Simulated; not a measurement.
# In4Pb2S8, a composed functional: a self-consistent calculation at fixed positions

Program: an electronic-structure code (development build), plane waves with its own PAW datasets. The cell is a crystal's, with a point defect. It was generated, and needn't be a real material.

## Input

Lengths are in Å, energies in eV and positions fractional. Keys for the starting density, mixing and convergence are left out.

```yaml
crystal:
  lattice:
    - [0.161086, 5.367097, 5.613755]
    - [5.506424, 0.051671, 5.72317]
    - [5.581433, 5.551521, -0.023338]
  atoms:
    - { symbol: In, position: [0.001575, 0.017003, 0.99854] }
    - { symbol: Pb, position: [0.321644, 0.201903, 0.266941] }
    - { symbol: In, position: [0.623294, 0.655331, 0.611881] }
    - { symbol: In, position: [0.133034, 0.613089, 0.629475] }
    - { symbol: In, position: [0.651889, 0.610423, 0.120061] }
    - { symbol: Pb, position: [0.657999, 0.089647, 0.651524] }
    - { symbol: S, position: [0.402035, 0.392831, 0.419474] }
    - { symbol: S, position: [0.414415, 0.869658, 0.83391] }
    - { symbol: S, position: [0.408273, 0.390742, 0.835316] }
    - { symbol: S, position: [0.876347, 0.394984, 0.885634] }
    - { symbol: S, position: [0.886404, 0.368188, 0.349966] }
    - { symbol: S, position: [0.861595, 0.794159, 0.919709] }
    - { symbol: S, position: [0.405199, 0.849985, 0.362756] }
    - { symbol: S, position: [0.779295, 0.885436, 0.428768] }
kpoints:
  mp_grid: { grid: [3, 3, 3], shift: [0.0, 0.5, 0.0] }
magnetization:
  spin_polarized: false
scf:
  occupations: { method: gaussian, width: 0.0176 }
  lower_state_search: "off"
hamiltonian:
  pseudopotentials: { kind: paw }
  xc: { exchange: { b88: 0.34, slater: 0.66 }, correlation: pbe }
total_charge: -1
basis:
  ecutwfc: 420
```

## Result

- Free energy: -52172.2896 eV per cell, -3726.5921 eV per atom (its zero depends on the PAW datasets)
- Energy extrapolated to zero smearing: -52172.2892 eV per cell
- Valence electrons: 129
- k-points at the start of the run: 14
- Spin: not polarised

Electrons near each atom are the smooth valence density's integral over a sphere (radii in Å: In 1.40, Pb 1.40, S 1.32). The spheres may overlap, only waves up to 11 Å⁻¹ are summed, and the values aren't ionic charges.

| Atom | Electrons |
|---|---|
| In 1 | 11.44 |
| Pb 2 | 12.17 |
| In 3 | 11.69 |
| In 4 | 11.49 |
| In 5 | 11.71 |
| Pb 6 | 12.21 |
| S 7 | 5.38 |
| S 8 | 5.38 |
| S 9 | 5.27 |
| S 10 | 5.37 |
| S 11 | 5.25 |
| S 12 | 5.46 |
| S 13 | 5.49 |
| S 14 | 5.49 |

Long-wave Fourier components of the smooth valence density, as its integral over the cell times exp(-iG·r), in electrons:

| h k l | d, Å | Re | Im |
|---|---|---|---|
| 0 0 1 | 6.488 | -6.93 | 7.56 |
| 1 1 1 | 6.452 | -6.82 | -7.76 |
| 0 1 0 | 6.362 | -2.50 | 7.60 |
| 1 0 0 | 6.199 | -12.5 | 12.2 |
| 1 1 0 | 5.678 | -8.01 | -0.42 |
| 0 1 1 | 5.459 | -5.46 | -2.70 |
| 1 0 1 | 5.428 | 6.07 | 5.41 |
| 0 1 -1 | 3.973 | 16.9 | -0.75 |
| 1 2 1 | 3.968 | 20.6 | 2.40 |
| 1 1 2 | 3.936 | 18.6 | -3.03 |
| 1 0 -1 | 3.904 | 20.5 | -0.03 |
| 2 1 1 | 3.877 | 15.4 | -9.12 |
| 1 -1 0 | 3.768 | 14.9 | 1.45 |
| 1 2 0 | 3.422 | 16.1 | 10.9 |

This state isn't known to be the ground state.
